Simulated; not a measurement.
# In10Ga6, r2SCAN: a self-consistent calculation at fixed positions

Program: an electronic-structure code (development build), plane waves with its own PAW datasets. The cell is a known structure type with other elements put in, at an estimated volume. It was generated, and needn't be a real material.

## Input

Lengths are in Å, energies in eV and positions fractional. Keys for the starting density, mixing and convergence are left out.

```yaml
crystal:
  lattice:
    - [0.0, 0.0, 5.62987]
    - [5.627502, -5.627502, 2.814935]
    - [5.627502, 5.627502, -2.814935]
  atoms:
    - { symbol: In, position: [0.25, 0.5, 0.5] }
    - { symbol: In, position: [0.75, 0.5, 0.5] }
    - { symbol: In, position: [0.22141, 0.85386, 0.29668] }
    - { symbol: In, position: [0.07527, 0.70332, 0.85386] }
    - { symbol: In, position: [0.77859, 0.14614, 0.70332] }
    - { symbol: In, position: [0.92473, 0.29668, 0.14614] }
    - { symbol: In, position: [0.27859, 0.29668, 0.85386] }
    - { symbol: In, position: [0.42473, 0.85386, 0.70332] }
    - { symbol: In, position: [0.72141, 0.70332, 0.14614] }
    - { symbol: In, position: [0.57527, 0.14614, 0.29668] }
    - { symbol: Ga, position: [0.16609, 0.16782, 0.5] }
    - { symbol: Ga, position: [0.33391, 0.5, 0.16782] }
    - { symbol: Ga, position: [0.83391, 0.83218, 0.5] }
    - { symbol: Ga, position: [0.66609, 0.5, 0.83218] }
    - { symbol: Ga, position: [0.25, 0.0, 0.0] }
    - { symbol: Ga, position: [0.75, 0.0, 0.0] }
kpoints:
  mp_grid: { grid: [4, 3, 3], shift: [0.0, 0.5, 0.5] }
magnetization:
  spin_polarized: false
scf:
  occupations: { method: fermi_dirac, width: 0.0189 }
  lower_state_search: "off"
hamiltonian:
  pseudopotentials: { kind: paw }
  xc: r2scan
basis:
  ecutwfc: 500
```

## Result

- Free energy: -78858.3283 eV per cell, -4928.6455 eV per atom (its zero depends on the PAW datasets)
- Energy extrapolated to zero smearing: -78858.3232 eV per cell
- Valence electrons: 208
- k-points at the start of the run: 14
- Spin: not polarised

Electrons near each atom are the smooth valence density's integral over a sphere (radii in Å: In 1.40, Ga 1.40). The spheres may overlap, only waves up to 11 Å⁻¹ are summed, and the values aren't ionic charges.

| Atom | Electrons |
|---|---|
| In 1 | 11.48 |
| In 2 | 11.48 |
| In 3 | 11.40 |
| In 4 | 11.40 |
| In 5 | 11.40 |
| In 6 | 11.40 |
| In 7 | 11.40 |
| In 8 | 11.40 |
| In 9 | 11.40 |
| In 10 | 11.40 |
| Ga 11 | 11.88 |
| Ga 12 | 11.88 |
| Ga 13 | 11.88 |
| Ga 14 | 11.88 |
| Ga 15 | 12.00 |
| Ga 16 | 12.00 |

Long-wave Fourier components of the smooth valence density, as its integral over the cell times exp(-iG·r), in electrons:

| h k l | d, Å | Re | Im |
|---|---|---|---|
| 0 0 1 | 7.958 | 3.44 | 0.00 |
| 0 1 0 | 7.958 | 3.44 | 0.00 |
| 0 1 1 | 5.628 | 6.77 | 0.00 |
| 0 1 -1 | 5.628 | 6.76 | 0.00 |
| 0 0 2 | 3.979 | 8.75 | 0.00 |
| 0 2 0 | 3.979 | 8.75 | 0.00 |
| 1 0 1 | 3.752 | -7.62 | 0.00 |
| 1 0 -2 | 3.752 | 7.61 | 0.00 |
| 1 1 1 | 3.752 | 7.59 | 0.00 |
| 1 1 -2 | 3.752 | -7.60 | 0.00 |
| 1 2 0 | 3.752 | -7.61 | 0.00 |
| 1 2 -1 | 3.752 | 7.60 | 0.00 |
| 1 -1 0 | 3.752 | 7.62 | 0.00 |
| 1 -1 -1 | 3.752 | -7.59 | 0.00 |

This state isn't known to be the ground state.
